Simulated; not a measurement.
# Sr4Li4Re4, a composed functional: a self-consistent calculation at fixed positions

Program: an electronic-structure code (development build), plane waves with its own PAW datasets. The cell is a known structure type with other elements put in, at an estimated volume. It was generated, and needn't be a real material.

## Input

Lengths are in Å, energies in eV and positions fractional. Keys for the starting density, mixing and convergence are left out.

```yaml
crystal:
  lattice:
    - [7.582142, 0.0, 0.0]
    - [0.0, 4.539991, 0.0]
    - [0.0, 0.0, 7.969657]
  atoms:
    - { symbol: Sr, position: [0.0034, 0.25, 0.2909] }
    - { symbol: Sr, position: [0.4966, 0.75, 0.7909] }
    - { symbol: Sr, position: [0.5034, 0.25, 0.2091] }
    - { symbol: Sr, position: [0.9966, 0.75, 0.7091] }
    - { symbol: Li, position: [0.339, 0.75, 0.4243] }
    - { symbol: Li, position: [0.161, 0.25, 0.9243] }
    - { symbol: Li, position: [0.839, 0.75, 0.0757] }
    - { symbol: Li, position: [0.661, 0.25, 0.5757] }
    - { symbol: Re, position: [0.2752, 0.25, 0.5927] }
    - { symbol: Re, position: [0.2248, 0.75, 0.0927] }
    - { symbol: Re, position: [0.7752, 0.25, 0.9073] }
    - { symbol: Re, position: [0.7248, 0.75, 0.4073] }
kpoints:
  mp_grid: { grid: [3, 4, 3], shift: [0.0, 0.0, 0.0] }
magnetization:
  spin_polarized: false
scf:
  occupations: { method: fermi_dirac }
  lower_state_search: "off"
hamiltonian:
  pseudopotentials: { kind: paw }
  xc:
    exchange: { pbe: { weight: 1.0, kappa: 0.851, mu: 0.1324 } }
    correlation: pbe
basis:
  ecutwfc: 420
```

## Result

- Free energy: -57706.0737 eV per cell, -4808.8395 eV per atom (its zero depends on the PAW datasets)
- Energy extrapolated to zero smearing: -57705.6779 eV per cell
- Valence electrons: 112
- k-points at the start of the run: 12
- Spin: not polarised

Electrons near each atom are the smooth valence density's integral over a sphere (radii in Å: Sr 1.40, Li 1.40, Re 1.40). The spheres may overlap, only waves up to 11 Å⁻¹ are summed, and the values aren't ionic charges.

| Atom | Electrons |
|---|---|
| Sr 1 | 8.15 |
| Sr 2 | 8.15 |
| Sr 3 | 8.15 |
| Sr 4 | 8.15 |
| Li 5 | 2.92 |
| Li 6 | 2.92 |
| Li 7 | 2.92 |
| Li 8 | 2.92 |
| Re 9 | 13.33 |
| Re 10 | 13.33 |
| Re 11 | 13.33 |
| Re 12 | 13.33 |

Long-wave Fourier components of the smooth valence density, as its integral over the cell times exp(-iG·r), in electrons:

| h k l | d, Å | Re | Im |
|---|---|---|---|
| 1 0 1 | 5.493 | 3.56 | 0.00 |
| 1 0 -1 | 5.493 | 3.56 | 0.00 |
| 0 0 2 | 3.985 | 0.25 | 0.00 |
| 0 1 1 | 3.945 | 3.36 | 0.00 |
| 0 1 -1 | 3.945 | -3.36 | 0.00 |
| 2 0 0 | 3.791 | -18.7 | 0.00 |
| 1 0 2 | 3.527 | -28.8 | 0.00 |
| 1 0 -2 | 3.527 | 28.8 | 0.00 |
| 1 1 1 | 3.499 | 25.3 | 0.00 |
| 1 1 -1 | 3.499 | 25.3 | 0.00 |
| 1 -1 1 | 3.499 | -25.3 | 0.00 |
| 1 -1 -1 | 3.499 | -25.3 | 0.00 |
| 2 0 1 | 3.424 | -4.02 | 0.00 |
| 2 0 -1 | 3.424 | 4.02 | 0.00 |

This state isn't known to be the ground state.
